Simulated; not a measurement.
# As4Ag6, r2SCAN with spin-orbit coupling: a self-consistent calculation at fixed positions

Program: an electronic-structure code (development build), plane waves with its own PAW datasets. The cell is a known structure type with other elements put in, at an estimated volume. It was generated, and needn't be a real material.

## Input

Lengths are in Å, energies in eV and positions fractional. Keys for the starting density, mixing and convergence are left out.

```yaml
crystal:
  lattice:
    - [0.0, 3.568401, 0.0]
    - [6.395378, -1.7842, 0.0]
    - [0.776266, 0.0, -8.872757]
  atoms:
    - { symbol: As, position: [0.205, 0.41, 0.855] }
    - { symbol: As, position: [0.795, 0.59, 0.145] }
    - { symbol: As, position: [0.615, 0.23, 0.555] }
    - { symbol: As, position: [0.385, 0.77, 0.445] }
    - { symbol: Ag, position: [0.032, 0.064, 0.718] }
    - { symbol: Ag, position: [0.968, 0.936, 0.282] }
    - { symbol: Ag, position: [0.78, 0.56, 0.663] }
    - { symbol: Ag, position: [0.22, 0.44, 0.337] }
    - { symbol: Ag, position: [0.375, 0.75, 0.966] }
    - { symbol: Ag, position: [0.625, 0.25, 0.034] }
kpoints:
  mp_grid: { grid: [5, 3, 2], shift: [0.5, 0.0, 0.5] }
magnetization:
  noncollinear: true
  spin_orbit: true
scf:
  occupations: { method: cold, width: 0.0515 }
hamiltonian:
  pseudopotentials: { kind: paw_fr }
  xc: r2scan
basis:
  ecutwfc: 500
```

## Result

- Free energy: -65018.7490 eV per cell, -6501.8749 eV per atom (its zero depends on the PAW datasets)
- Energy extrapolated to zero smearing: -65018.7487 eV per cell
- Valence electrons: 174
- k-points at the start of the run: 15
- Spin: spinor wavefunctions, with every site's spin moment under 0.01 μB

Electrons near each atom are the smooth valence density's integral over a sphere (radii in Å: As 1.40, Ag 1.40). The spheres may overlap, only waves up to 11 Å⁻¹ are summed, and the values aren't ionic charges.

| Atom | Electrons |
|---|---|
| As 1 | 14.23 |
| As 2 | 14.23 |
| As 3 | 14.13 |
| As 4 | 14.13 |
| Ag 5 | 18.13 |
| Ag 6 | 18.13 |
| Ag 7 | 18.18 |
| Ag 8 | 18.18 |
| Ag 9 | 18.13 |
| Ag 10 | 18.13 |

Long-wave Fourier components of the smooth valence density, as its integral over the cell times exp(-iG·r), in electrons:

| h k l | d, Å | Re | Im |
|---|---|---|---|
| 0 0 1 | 8.873 | -0.06 | 0.00 |
| 0 1 0 | 6.371 | -19.8 | 0.00 |
| 0 1 1 | 5.403 | 8.42 | 0.00 |
| 0 1 -1 | 4.974 | -21.3 | 0.00 |
| 0 0 2 | 4.436 | -1.78 | 0.00 |
| 0 1 2 | 3.799 | -14.8 | 0.00 |
| 0 1 -2 | 3.500 | 4.26 | 0.00 |
| 1 0 0 | 3.436 | 2.39 | 0.00 |
| 1 -1 0 | 3.436 | 2.39 | 0.00 |
| 1 0 1 | 3.230 | -9.40 | 0.00 |
| 1 -1 -1 | 3.230 | -9.41 | 0.00 |
| 0 2 0 | 3.186 | -0.21 | 0.00 |
| 1 0 -1 | 3.179 | -5.77 | 0.00 |
| 1 -1 1 | 3.179 | -5.77 | 0.00 |

This state isn't known to be the ground state.
